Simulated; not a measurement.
# In3Rh3Dy3, r2SCAN: a self-consistent calculation at fixed positions

Program: an electronic-structure code (development build), plane waves with its own PAW datasets. The cell is disordered. It was generated, and needn't be a real material.

## Input

Lengths are in Å, energies in eV and positions fractional. Keys for the starting density, mixing and convergence are left out.

```yaml
crystal:
  lattice:
    - [5.657682, 0.488044, 0.016649]
    - [-0.768504, 5.195873, 0.214009]
    - [-0.443377, -0.138728, 6.333745]
  atoms:
    - { symbol: In, position: [0.388607, 0.757382, 0.779987] }
    - { symbol: In, position: [0.577221, 0.198906, 0.708044] }
    - { symbol: In, position: [0.677761, 0.627308, 0.521993] }
    - { symbol: Rh, position: [0.689972, 0.942753, 0.072117] }
    - { symbol: Rh, position: [0.131141, 0.011694, 0.001553] }
    - { symbol: Rh, position: [0.873274, 0.222886, 0.416014] }
    - { symbol: Dy, position: [0.137482, 0.703941, 0.37781] }
    - { symbol: Dy, position: [0.495783, 0.422001, 0.128882] }
    - { symbol: Dy, position: [0.96402, 0.501952, 0.896314] }
kpoints:
  mp_grid: { grid: [3, 4, 3], shift: [0.0, 0.0, 0.5] }
magnetization:
  spin_polarized: false
scf:
  occupations: { method: fermi_dirac }
  lower_state_search: standard
hamiltonian:
  pseudopotentials: { kind: paw }
  xc: r2scan
basis:
  ecutwfc: 500
```

## Result

- Free energy: -67920.6103 eV per cell, -7546.7345 eV per atom (its zero depends on the PAW datasets)
- Energy extrapolated to zero smearing: -67920.1668 eV per cell
- Valence electrons: 150
- k-points at the start of the run: 19
- Spin: not polarised

Electrons near each atom are the smooth valence density's integral over a sphere (radii in Å: In 1.40, Rh 1.40, Dy 1.40). The spheres may overlap, only waves up to 11 Å⁻¹ are summed, and the values aren't ionic charges.

| Atom | Electrons |
|---|---|
| In 1 | 12.08 |
| In 2 | 11.83 |
| In 3 | 11.96 |
| Rh 4 | 16.33 |
| Rh 5 | 16.30 |
| Rh 6 | 16.27 |
| Dy 7 | 17.98 |
| Dy 8 | 18.08 |
| Dy 9 | 18.06 |

Long-wave Fourier components of the smooth valence density, as its integral over the cell times exp(-iG·r), in electrons:

| h k l | d, Å | Re | Im |
|---|---|---|---|
| 0 0 1 | 6.334 | 17.3 | -5.30 |
| 1 0 0 | 5.656 | 2.92 | 11.8 |
| 0 1 0 | 5.245 | -9.20 | 6.26 |
| 1 0 -1 | 4.366 | -4.65 | -1.61 |
| 0 1 1 | 4.091 | 8.76 | -4.15 |
| 1 0 1 | 4.085 | -4.02 | -12.0 |
| 0 1 -1 | 3.991 | 11.3 | -2.54 |
| 1 -1 0 | 3.964 | -17.4 | -4.12 |
| 1 1 0 | 3.738 | 19.9 | 1.71 |
| 1 -1 -1 | 3.464 | 10.7 | 11.9 |
| 1 -1 1 | 3.265 | 17.1 | -17.8 |
| 1 1 -1 | 3.257 | -26.3 | 19.8 |
| 1 1 1 | 3.183 | 1.98 | -14.0 |
| 0 0 2 | 3.167 | 20.4 | 10.2 |

This state isn't known to be the ground state.
